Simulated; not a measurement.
# Ba4Rh4Te4, r2SCAN: a self-consistent calculation at fixed positions

Program: an electronic-structure code (development build), plane waves with its own PAW datasets. The cell is a known structure type with other elements put in, at an estimated volume. It was generated, and needn't be a real material.

## Input

Lengths are in Å, energies in eV and positions fractional. Keys for the starting density, mixing and convergence are left out.

```yaml
crystal:
  lattice:
    - [7.54716, 0.0, 0.0]
    - [0.0, 4.043531, 0.0]
    - [0.0, 0.0, 9.901711]
  atoms:
    - { symbol: Ba, position: [0.22858, 0.25, 0.34132] }
    - { symbol: Ba, position: [0.27142, 0.75, 0.84132] }
    - { symbol: Ba, position: [0.72858, 0.25, 0.15868] }
    - { symbol: Ba, position: [0.77142, 0.75, 0.65868] }
    - { symbol: Rh, position: [0.09515, 0.25, 0.03922] }
    - { symbol: Rh, position: [0.40485, 0.75, 0.53922] }
    - { symbol: Rh, position: [0.59515, 0.25, 0.46078] }
    - { symbol: Rh, position: [0.90485, 0.75, 0.96078] }
    - { symbol: Te, position: [0.08657, 0.25, 0.64842] }
    - { symbol: Te, position: [0.41343, 0.75, 0.14842] }
    - { symbol: Te, position: [0.58657, 0.25, 0.85158] }
    - { symbol: Te, position: [0.91343, 0.75, 0.35158] }
kpoints:
  mp_grid: { grid: [3, 5, 2], shift: [0.0, 0.0, 0.5] }
magnetization:
  spin_polarized: false
scf:
  occupations: { method: fermi_dirac, width: 0.0334 }
  lower_state_search: "off"
hamiltonian:
  pseudopotentials: { kind: paw }
  xc: r2scan
basis:
  ecutwfc: 500
```

## Result

- Free energy: -77499.7305 eV per cell, -6458.3109 eV per atom (its zero depends on the PAW datasets)
- Energy extrapolated to zero smearing: -77499.6915 eV per cell
- Valence electrons: 172
- k-points at the start of the run: 6
- Spin: not polarised

Electrons near each atom are the smooth valence density's integral over a sphere (radii in Å: Ba 1.40, Rh 1.40, Te 1.40). The spheres may overlap, only waves up to 11 Å⁻¹ are summed, and the values aren't ionic charges.

| Atom | Electrons |
|---|---|
| Ba 1 | 7.58 |
| Ba 2 | 7.58 |
| Ba 3 | 7.58 |
| Ba 4 | 7.58 |
| Rh 5 | 16.12 |
| Rh 6 | 16.12 |
| Rh 7 | 16.12 |
| Rh 8 | 16.12 |
| Te 9 | 14.29 |
| Te 10 | 14.29 |
| Te 11 | 14.29 |
| Te 12 | 14.29 |

Long-wave Fourier components of the smooth valence density, as its integral over the cell times exp(-iG·r), in electrons:

| h k l | d, Å | Re | Im |
|---|---|---|---|
| 1 0 1 | 6.002 | 17.9 | 0.00 |
| 1 0 -1 | 6.002 | 17.9 | 0.00 |
| 0 0 2 | 4.951 | 24.5 | 0.00 |
| 1 0 2 | 4.140 | -17.7 | 0.00 |
| 1 0 -2 | 4.140 | 17.7 | 0.00 |
| 2 0 0 | 3.774 | 20.7 | 0.00 |
| 0 1 1 | 3.743 | 7.45 | 0.00 |
| 0 1 -1 | 3.743 | -7.45 | 0.00 |
| 2 0 1 | 3.526 | 15.7 | 0.00 |
| 2 0 -1 | 3.526 | -15.7 | 0.00 |
| 1 1 1 | 3.354 | -3.84 | 0.00 |
| 1 1 -1 | 3.354 | -3.84 | 0.00 |
| 1 -1 1 | 3.354 | 3.84 | 0.00 |
| 1 -1 -1 | 3.354 | 3.84 | 0.00 |

This state isn't known to be the ground state.
